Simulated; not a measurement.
# H4O4S6, r2SCAN: a self-consistent calculation at fixed positions

Program: an electronic-structure code (development build), plane waves with its own PAW datasets. The cell is a crystal's, with a point defect. It was generated, and needn't be a real material.

## Input

Lengths are in Å, energies in eV and positions fractional. Keys for the starting density, mixing and convergence are left out.

```yaml
crystal:
  lattice:
    - [-6.849236, -0.008172, 0.019157]
    - [-0.005448, -4.58702, 0.012219]
    - [-1.028237, 2.270339, 8.237491]
  atoms:
    - { symbol: H, position: [0.876962, 0.216739, 0.313492] }
    - { symbol: H, position: [0.59547, 0.877187, 0.653671] }
    - { symbol: H, position: [0.123329, 0.794964, 0.663778] }
    - { symbol: H, position: [0.408086, 0.127093, 0.330785] }
    - { symbol: O, position: [0.824863, 0.671139, 0.140756] }
    - { symbol: S, position: [0.684571, 0.541328, 0.858593] }
    - { symbol: O, position: [0.173562, 0.305607, 0.866606] }
    - { symbol: O, position: [0.291081, 0.424499, 0.148473] }
    - { symbol: S, position: [0.745028, 0.86528, 0.98197] }
    - { symbol: S, position: [0.266663, 0.129906, 0.987996] }
    - { symbol: S, position: [0.85332, 0.90216, 0.319692] }
    - { symbol: S, position: [0.651242, 0.516804, 0.685613] }
    - { symbol: S, position: [0.12313, 0.147471, 0.714921] }
    - { symbol: O, position: [0.348404, 0.440056, 0.293077] }
kpoints:
  mp_grid: { grid: [3, 4, 3], shift: [0.5, 0.0, 0.5] }
magnetization:
  spin_polarized: false
scf:
  occupations: { method: fermi_dirac }
  lower_state_search: "off"
hamiltonian:
  pseudopotentials: { kind: paw }
  xc: r2scan
total_charge: 1
basis:
  ecutwfc: 500
```

## Result

- Free energy: -7748.6159 eV per cell, -553.4726 eV per atom (its zero depends on the PAW datasets)
- Energy extrapolated to zero smearing: -7748.5358 eV per cell
- Valence electrons: 63
- k-points at the start of the run: 19
- Spin: not polarised

Electrons near each atom are the smooth valence density's integral over a sphere (radii in Å: H 0.66, O 0.95, S 1.32). The spheres may overlap, only waves up to 11 Å⁻¹ are summed, and the values aren't ionic charges.

| Atom | Electrons |
|---|---|
| H 1 | 0.64 |
| H 2 | 0.48 |
| H 3 | 0.58 |
| H 4 | 0.38 |
| O 5 | 5.66 |
| S 6 | 7.21 |
| O 7 | 6.15 |
| O 8 | 5.91 |
| S 9 | 5.95 |
| S 10 | 5.94 |
| S 11 | 5.68 |
| S 12 | 6.29 |
| S 13 | 6.75 |
| O 14 | 5.65 |

Long-wave Fourier components of the smooth valence density, as its integral over the cell times exp(-iG·r), in electrons:

| h k l | d, Å | Re | Im |
|---|---|---|---|
| 0 0 1 | 8.241 | 15.8 | -0.20 |
| 1 0 0 | 6.794 | 1.28 | -0.61 |
| 1 0 1 | 5.603 | -0.51 | -0.80 |
| 1 0 -1 | 4.943 | 2.29 | -2.33 |
| 0 1 0 | 4.425 | -9.02 | -3.70 |
| 0 1 -1 | 4.413 | -7.69 | -3.30 |
| 0 0 2 | 4.120 | -10.6 | 1.31 |
| 1 1 0 | 3.770 | -12.9 | 2.47 |
| 1 -1 1 | 3.757 | 12.5 | -1.87 |
| 1 0 2 | 3.740 | 1.16 | 2.24 |
| 1 -1 0 | 3.649 | 27.3 | 2.01 |
| 1 1 -1 | 3.647 | -31.6 | -1.10 |
| 0 1 1 | 3.530 | 1.86 | 2.07 |
| 0 1 -2 | 3.512 | 2.87 | -0.70 |

This state isn't known to be the ground state.
